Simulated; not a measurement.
# Cl6Cs2InNa, a composed functional: a self-consistent calculation at fixed positions

Program: an electronic-structure code (development build), plane waves with its own PAW datasets. The cell is a crystal's, with a point defect. It was generated, and needn't be a real material.

## Input

Lengths are in Å, energies in eV and positions fractional. Keys for the starting density, mixing and convergence are left out.

```yaml
crystal:
  lattice:
    - [-0.217216, 5.331365, 5.325887]
    - [5.507219, -0.105758, 5.214429]
    - [5.400445, 5.113133, 0.001016]
  atoms:
    - { symbol: Cl, position: [0.533209, 0.46847, 0.503038] }
    - { symbol: Cs, position: [0.263185, 0.205587, 0.30564] }
    - { symbol: Cs, position: [0.730592, 0.77605, 0.730182] }
    - { symbol: Cl, position: [0.745765, 0.274704, 0.313425] }
    - { symbol: In, position: [0.278345, 0.703014, 0.338813] }
    - { symbol: Cl, position: [0.304811, 0.793787, 0.679023] }
    - { symbol: Cl, position: [0.684397, 0.319999, 0.760114] }
    - { symbol: Cl, position: [0.248976, 0.269414, 0.749139] }
    - { symbol: Cl, position: [0.764359, 0.705948, 0.286256] }
    - { symbol: Na, position: [0.017213, 0.996, 0.972366] }
kpoints:
  mp_grid: { grid: [3, 3, 3], shift: [0.0, 0.5, 0.5] }
magnetization:
  spin_polarized: false
scf:
  occupations: { method: fermi_dirac, width: 0.0279 }
  lower_state_search: "off"
hamiltonian:
  pseudopotentials: { kind: paw }
  xc:
    exchange: { pbe: { weight: 1.0, kappa: 0.701, mu: 0.2519 } }
    correlation: pbe
basis:
  ecutwfc: 420
```

## Result

- Free energy: -25022.7205 eV per cell, -2502.2720 eV per atom (its zero depends on the PAW datasets)
- Energy extrapolated to zero smearing: -25022.7072 eV per cell
- Valence electrons: 82
- k-points at the start of the run: 14
- Spin: not polarised

Electrons near each atom are the smooth valence density's integral over a sphere (radii in Å: Cl 1.28, Cs 1.40, In 1.40, Na 1.40). The spheres may overlap, only waves up to 11 Å⁻¹ are summed, and the values aren't ionic charges.

| Atom | Electrons |
|---|---|
| Cl 1 | 6.49 |
| Cs 2 | 6.70 |
| Cs 3 | 6.68 |
| Cl 4 | 6.21 |
| In 5 | 11.46 |
| Cl 6 | 6.22 |
| Cl 7 | 6.26 |
| Cl 8 | 6.20 |
| Cl 9 | 6.21 |
| Na 10 | 8.24 |

Long-wave Fourier components of the smooth valence density, as its integral over the cell times exp(-iG·r), in electrons:

| h k l | d, Å | Re | Im |
|---|---|---|---|
| 1 0 0 | 6.401 | -5.04 | -4.77 |
| 0 1 0 | 6.225 | -2.14 | 4.02 |
| 1 1 1 | 6.074 | -2.63 | -2.19 |
| 0 0 1 | 6.066 | -12.6 | -1.34 |
| 0 1 1 | 5.554 | 17.3 | -0.78 |
| 1 1 0 | 5.268 | 16.3 | -4.97 |
| 1 0 1 | 5.267 | 10.9 | 2.20 |
| 1 -1 0 | 3.941 | 8.65 | -4.22 |
| 1 0 -1 | 3.860 | 15.8 | 4.68 |
| 1 2 1 | 3.786 | 16.2 | 2.98 |
| 2 1 1 | 3.764 | 7.06 | -0.90 |
| 1 1 2 | 3.713 | 11.6 | 9.36 |
| 0 1 -1 | 3.687 | 7.77 | -7.37 |
| 1 -1 -1 | 3.399 | 6.44 | -6.21 |

This state isn't known to be the ground state.
